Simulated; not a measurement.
# Li, r2SCAN: a self-consistent calculation at fixed positions

Program: an electronic-structure code (development build), plane waves with its own PAW datasets. The system is an isolated atom, molecule or cluster in a periodic box.

## Input

Lengths are in Å, energies in eV and positions fractional. Keys for the starting density, mixing and convergence are left out.

```yaml
crystal:
  lattice:
    - [10.594544, 0.0, 0.0]
    - [0.0, 9.723579, 0.0]
    - [0.0, 0.0, 11.880263]
  atoms:
    - { symbol: Li, position: [0.571624, 0.374904, 0.651074] }
kpoints:
  mp_grid: { grid: [1, 1, 1], shift: [0.0, 0.0, 0.0] }
magnetization:
  spin_polarized: false
scf:
  occupations: { method: fermi_dirac }
  lower_state_search: "off"
hamiltonian:
  pseudopotentials: { kind: paw }
  xc: r2scan
basis:
  ecutwfc: 500
```

## Result

- Free energy: -203.3274 eV per cell, -203.3274 eV per atom (its zero depends on the PAW datasets)
- Energy extrapolated to zero smearing: -203.2580 eV per cell
- Valence electrons: 3
- k-points at the start of the run: 1
- Spin: not polarised

Electrons near each atom are the smooth valence density's integral over a sphere (radii in Å: Li 1.40). The spheres may overlap, only waves up to 11 Å⁻¹ are summed, and the values aren't ionic charges.

| Atom | Electrons |
|---|---|
| Li 1 | 2.18 |

Long-wave Fourier components of the smooth valence density, as its integral over the cell times exp(-iG·r), in electrons:

| h k l | d, Å | Re | Im |
|---|---|---|---|
| 0 0 1 | 11.880 | -1.61 | 2.25 |
| 1 0 0 | 10.595 | -2.44 | 1.18 |
| 0 1 0 | 9.724 | -1.87 | -1.88 |
| 1 0 1 | 7.907 | 0.43 | -2.49 |
| 1 0 -1 | 7.907 | 2.22 | 1.21 |
| 0 1 1 | 7.525 | 2.46 | -0.41 |
| 0 1 -1 | 7.525 | -0.41 | 2.46 |
| 1 1 0 | 7.164 | 2.32 | 0.81 |
| 1 -1 0 | 7.164 | 0.81 | -2.32 |
| 1 1 1 | 6.135 | -1.91 | 1.34 |
| 1 1 -1 | 6.135 | -0.66 | -2.24 |
| 1 -1 1 | 6.135 | 1.34 | 1.91 |
| 1 -1 -1 | 6.135 | -2.24 | 0.66 |
| 0 0 2 | 5.940 | -0.74 | -2.19 |

This state isn't known to be the ground state.
